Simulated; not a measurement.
# Ta3C4, PBE: a self-consistent calculation at fixed positions

Program: an electronic-structure code (development build), plane waves with its own PAW datasets. The cell is a crystal's, with a point defect. It was generated, and needn't be a real material.

## Input

Lengths are in Å, energies in eV and positions fractional. Keys for the starting density, mixing and convergence are left out.

```yaml
crystal:
  lattice:
    - [-2.362014, 2.393402, 4.481388]
    - [2.221008, -2.130011, 4.27919]
    - [2.207194, 2.17739, 0.030596]
  atoms:
    - { symbol: Ta, position: [0.989208, 0.002595, 0.007543] }
    - { symbol: Ta, position: [0.009107, 0.513889, 0.524327] }
    - { symbol: Ta, position: [0.484289, 0.014485, 0.513187] }
    - { symbol: C, position: [0.239111, 0.236816, 0.06586] }
    - { symbol: C, position: [0.272081, 0.726655, 0.496945] }
    - { symbol: C, position: [0.747156, 0.291554, 0.426504] }
    - { symbol: C, position: [0.722779, 0.732991, 0.111189] }
kpoints:
  mp_grid: { grid: [4, 4, 6], shift: [0.0, 0.0, 0.0] }
magnetization:
  spin_polarized: false
scf:
  occupations: { method: tetrahedron }
  lower_state_search: "off"
hamiltonian:
  pseudopotentials: { kind: paw }
  xc: pbe
basis:
  ecutwfc: 420
```

## Result

- Free energy: -30797.3504 eV per cell, -4399.6215 eV per atom (its zero depends on the PAW datasets)
- Valence electrons: 55
- k-points at the start of the run: 52
- Spin: not polarised

Electrons near each atom are the smooth valence density's integral over a sphere (radii in Å: Ta 1.40, C 1.06). The spheres may overlap, only waves up to 11 Å⁻¹ are summed, and the values aren't ionic charges.

| Atom | Electrons |
|---|---|
| Ta 1 | 11.48 |
| Ta 2 | 11.66 |
| Ta 3 | 11.51 |
| C 4 | 4.03 |
| C 5 | 3.69 |
| C 6 | 3.64 |
| C 7 | 3.80 |

Long-wave Fourier components of the smooth valence density, as its integral over the cell times exp(-iG·r), in electrons:

| h k l | d, Å | Re | Im |
|---|---|---|---|
| 1 0 0 | 5.346 | 9.27 | -0.95 |
| 0 1 0 | 5.028 | 8.37 | -0.14 |
| 1 1 0 | 4.373 | -8.90 | -0.33 |
| 1 -1 0 | 3.214 | -6.65 | -0.80 |
| 0 0 1 | 3.100 | -7.17 | -2.54 |
| 2 1 0 | 2.722 | 6.47 | 2.62 |
| 1 0 1 | 2.682 | 7.21 | 1.35 |
| 1 0 -1 | 2.681 | 4.31 | 0.82 |
| 2 0 0 | 2.673 | 8.76 | 0.78 |
| 0 1 1 | 2.666 | 5.92 | -1.19 |
| 0 1 -1 | 2.612 | 6.55 | -0.26 |
| 1 2 0 | 2.593 | 4.24 | -0.37 |
| 1 1 1 | 2.554 | 8.30 | -0.96 |
| 0 2 0 | 2.514 | 8.17 | -2.33 |

This state isn't known to be the ground state.
